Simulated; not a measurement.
# Pt3Se4Cs2, PBE: a self-consistent calculation at fixed positions

Program: an electronic-structure code (development build), plane waves with its own PAW datasets. The cell is a known structure type with other elements put in, at an estimated volume. It was generated, and needn't be a real material.

## Input

Lengths are in Å, energies in eV and positions fractional. Keys for the starting density, mixing and convergence are left out.

```yaml
crystal:
  lattice:
    - [-5.520548, 0.0, 3.248278]
    - [5.520548, 0.0, 3.248278]
    - [0.0, 6.913393, 3.248278]
  atoms:
    - { symbol: Pt, position: [0.0, 0.0, 0.0] }
    - { symbol: Se, position: [0.719, 0.049, 0.232] }
    - { symbol: Se, position: [0.281, 0.951, 0.768] }
    - { symbol: Se, position: [0.951, 0.281, 0.768] }
    - { symbol: Se, position: [0.049, 0.719, 0.232] }
    - { symbol: Pt, position: [0.0, 0.5, 0.0] }
    - { symbol: Pt, position: [0.5, 0.0, 0.0] }
    - { symbol: Cs, position: [0.658, 0.658, 0.684] }
    - { symbol: Cs, position: [0.342, 0.342, 0.316] }
kpoints:
  mp_grid: { grid: [4, 4, 3], shift: [0.0, 0.0, 0.0] }
magnetization:
  spin_polarized: false
scf:
  occupations: { method: fermi_dirac, width: 0.0119 }
  lower_state_search: "off"
hamiltonian:
  pseudopotentials: { kind: paw }
  xc: pbe
basis:
  ecutwfc: 420
```

## Result

- Free energy: -70792.9686 eV per cell, -7865.8854 eV per atom (its zero depends on the PAW datasets)
- Energy extrapolated to zero smearing: -70792.9686 eV per cell
- Valence electrons: 136
- k-points at the start of the run: 17
- Spin: not polarised

Electrons near each atom are the smooth valence density's integral over a sphere (radii in Å: Pt 1.40, Se 1.40, Cs 1.40). The spheres may overlap, only waves up to 11 Å⁻¹ are summed, and the values aren't ionic charges.

| Atom | Electrons |
|---|---|
| Pt 1 | 17.20 |
| Se 2 | 15.27 |
| Se 3 | 15.27 |
| Se 4 | 15.27 |
| Se 5 | 15.27 |
| Pt 6 | 17.11 |
| Pt 7 | 17.11 |
| Cs 8 | 6.71 |
| Cs 9 | 6.71 |

Long-wave Fourier components of the smooth valence density, as its integral over the cell times exp(-iG·r), in electrons:

| h k l | d, Å | Re | Im |
|---|---|---|---|
| 0 0 1 | 6.913 | 49.8 | 0.00 |
| 1 -1 0 | 5.521 | -30.1 | 0.00 |
| 0 1 0 | 5.190 | 29.5 | 0.00 |
| 0 1 1 | 5.190 | 29.5 | 0.00 |
| 1 0 0 | 5.190 | 29.5 | 0.00 |
| 1 0 1 | 5.190 | 29.5 | 0.00 |
| 1 -1 1 | 4.314 | -20.7 | 0.00 |
| 1 -1 -1 | 4.314 | -20.7 | 0.00 |
| 0 1 2 | 3.558 | 6.15 | 0.00 |
| 0 1 -1 | 3.558 | 6.15 | 0.00 |
| 1 0 2 | 3.558 | 6.15 | 0.00 |
| 1 0 -1 | 3.558 | 6.15 | 0.00 |
| 0 0 2 | 3.457 | -14.6 | 0.00 |
| 1 1 1 | 3.248 | 40.8 | 0.00 |

This state isn't known to be the ground state.
